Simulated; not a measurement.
# S2La2Rb2, r2SCAN: a self-consistent calculation at fixed positions

Program: an electronic-structure code (development build), plane waves with its own PAW datasets. The cell is a known structure type with other elements put in, then strained and with its atoms displaced. It was generated, and needn't be a real material.

## Input

Lengths are in Å, energies in eV and positions fractional. Keys for the starting density, mixing and convergence are left out.

```yaml
crystal:
  lattice:
    - [4.910936, 0.044043, 0.075784]
    - [0.044043, 4.904643, 0.073023]
    - [0.123493, 0.118994, 7.981395]
  atoms:
    - { symbol: S, position: [0.231866, 0.209605, 0.206806] }
    - { symbol: S, position: [0.788329, 0.729473, 0.784597] }
    - { symbol: La, position: [0.787351, 0.176628, 0.005115] }
    - { symbol: La, position: [0.264477, 0.741672, 0.986181] }
    - { symbol: Rb, position: [0.173246, 0.317863, 0.633389] }
    - { symbol: Rb, position: [0.720835, 0.733855, 0.357361] }
kpoints:
  mp_grid: { grid: [4, 4, 3], shift: [0.5, 0.0, 0.5] }
magnetization:
  spin_polarized: false
scf:
  occupations: { method: fermi_dirac, width: 0.0228 }
  lower_state_search: "off"
hamiltonian:
  pseudopotentials: { kind: paw }
  xc: r2scan
basis:
  ecutwfc: 500
```

## Result

- Free energy: -20902.6075 eV per cell, -3483.7679 eV per atom (its zero depends on the PAW datasets)
- Energy extrapolated to zero smearing: -20902.6054 eV per cell
- Valence electrons: 52
- k-points at the start of the run: 24
- Spin: not polarised

Electrons near each atom are the smooth valence density's integral over a sphere (radii in Å: S 1.32, La 1.40, Rb 1.40). The spheres may overlap, only waves up to 11 Å⁻¹ are summed, and the values aren't ionic charges.

| Atom | Electrons |
|---|---|
| S 1 | 5.36 |
| S 2 | 5.39 |
| La 3 | 8.39 |
| La 4 | 8.35 |
| Rb 5 | 7.51 |
| Rb 6 | 7.49 |

Long-wave Fourier components of the smooth valence density, as its integral over the cell times exp(-iG·r), in electrons:

| h k l | d, Å | Re | Im |
|---|---|---|---|
| 0 0 1 | 7.976 | 11.3 | 0.31 |
| 1 0 0 | 4.909 | 4.50 | 0.35 |
| 0 1 0 | 4.902 | 0.12 | 1.38 |
| 1 0 1 | 4.239 | 1.29 | 2.77 |
| 0 1 1 | 4.232 | 4.54 | -2.59 |
| 1 0 -1 | 4.125 | -1.10 | -3.63 |
| 0 1 -1 | 4.123 | 4.54 | 3.25 |
| 0 0 2 | 3.988 | 3.19 | 0.16 |
| 1 1 0 | 3.499 | -6.53 | -1.61 |
| 1 -1 0 | 3.439 | 5.90 | 6.34 |
| 1 1 1 | 3.256 | 11.2 | 1.64 |
| 1 -1 1 | 3.159 | -12.4 | -1.34 |
| 1 -1 -1 | 3.157 | -9.19 | 2.28 |
| 1 1 -1 | 3.155 | 15.0 | 1.49 |

This state isn't known to be the ground state.
